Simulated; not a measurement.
# Al4Si2Na4Ge2, r2SCAN: a self-consistent calculation at fixed positions

Program: an electronic-structure code (development build), plane waves with its own PAW datasets. The cell is a stack of two films. It was generated, and needn't be a real material.

## Input

Lengths are in Å, energies in eV and positions fractional. Keys for the starting density, mixing and convergence are left out.

```yaml
crystal:
  lattice:
    - [4.034148, -0.025275, -0.09606]
    - [-0.045093, 7.295657, 0.023794]
    - [-0.205042, 0.028468, 8.811633]
  atoms:
    - { symbol: Al, position: [0.167215, 0.133443, 0.350914] }
    - { symbol: Al, position: [0.651794, 0.122055, 0.115112] }
    - { symbol: Si, position: [0.176223, 0.349554, 0.115014] }
    - { symbol: Si, position: [0.670425, 0.911087, 0.34993] }
    - { symbol: Na, position: [0.175495, 0.761219, 0.120518] }
    - { symbol: Na, position: [0.656411, 0.508671, 0.350279] }
    - { symbol: Na, position: [0.334953, 0.526797, 0.621535] }
    - { symbol: Na, position: [0.826912, 0.291326, 0.855404] }
    - { symbol: Ge, position: [0.321864, 0.138113, 0.615796] }
    - { symbol: Ge, position: [0.820976, 0.690169, 0.856431] }
    - { symbol: Al, position: [0.314345, 0.903531, 0.854455] }
    - { symbol: Al, position: [0.821121, 0.904522, 0.613443] }
kpoints:
  mp_grid: { grid: [5, 3, 2], shift: [0.5, 0.5, 0.5] }
magnetization:
  spin_polarized: false
scf:
  occupations: { method: fermi_dirac }
  lower_state_search: "off"
hamiltonian:
  pseudopotentials: { kind: paw }
  xc: r2scan
basis:
  ecutwfc: 500
```

## Result

- Free energy: -17998.5335 eV per cell, -1499.8778 eV per atom (its zero depends on the PAW datasets)
- Energy extrapolated to zero smearing: -17998.4769 eV per cell
- Valence electrons: 84
- k-points at the start of the run: 15
- Spin: not polarised

Electrons near each atom are the smooth valence density's integral over a sphere (radii in Å: Al 1.40, Si 1.40, Na 1.40, Ge 1.40). The spheres may overlap, only waves up to 11 Å⁻¹ are summed, and the values aren't ionic charges.

| Atom | Electrons |
|---|---|
| Al 1 | 2.17 |
| Al 2 | 2.02 |
| Si 3 | 3.19 |
| Si 4 | 3.38 |
| Na 5 | 8.39 |
| Na 6 | 8.27 |
| Na 7 | 8.29 |
| Na 8 | 8.39 |
| Ge 9 | 13.07 |
| Ge 10 | 12.99 |
| Al 11 | 2.05 |
| Al 12 | 2.15 |

Long-wave Fourier components of the smooth valence density, as its integral over the cell times exp(-iG·r), in electrons:

| h k l | d, Å | Re | Im |
|---|---|---|---|
| 0 0 1 | 8.804 | -0.72 | 14.0 |
| 0 1 0 | 7.295 | -6.64 | 2.66 |
| 0 1 1 | 5.634 | 2.29 | 11.4 |
| 0 1 -1 | 5.601 | -6.43 | 10.9 |
| 0 0 2 | 4.402 | -5.69 | -1.01 |
| 1 0 0 | 4.031 | -1.22 | -0.35 |
| 0 1 2 | 3.779 | -2.45 | -12.2 |
| 0 1 -2 | 3.759 | 9.29 | 8.77 |
| 1 0 -1 | 3.732 | 17.0 | 9.57 |
| 0 2 0 | 3.648 | -8.45 | -13.4 |
| 1 0 1 | 3.601 | 14.1 | 13.0 |
| 1 -1 0 | 3.546 | 6.24 | -15.6 |
| 1 1 0 | 3.510 | -4.17 | -3.51 |
| 0 2 1 | 3.377 | -10.4 | 0.26 |

This state isn't known to be the ground state.
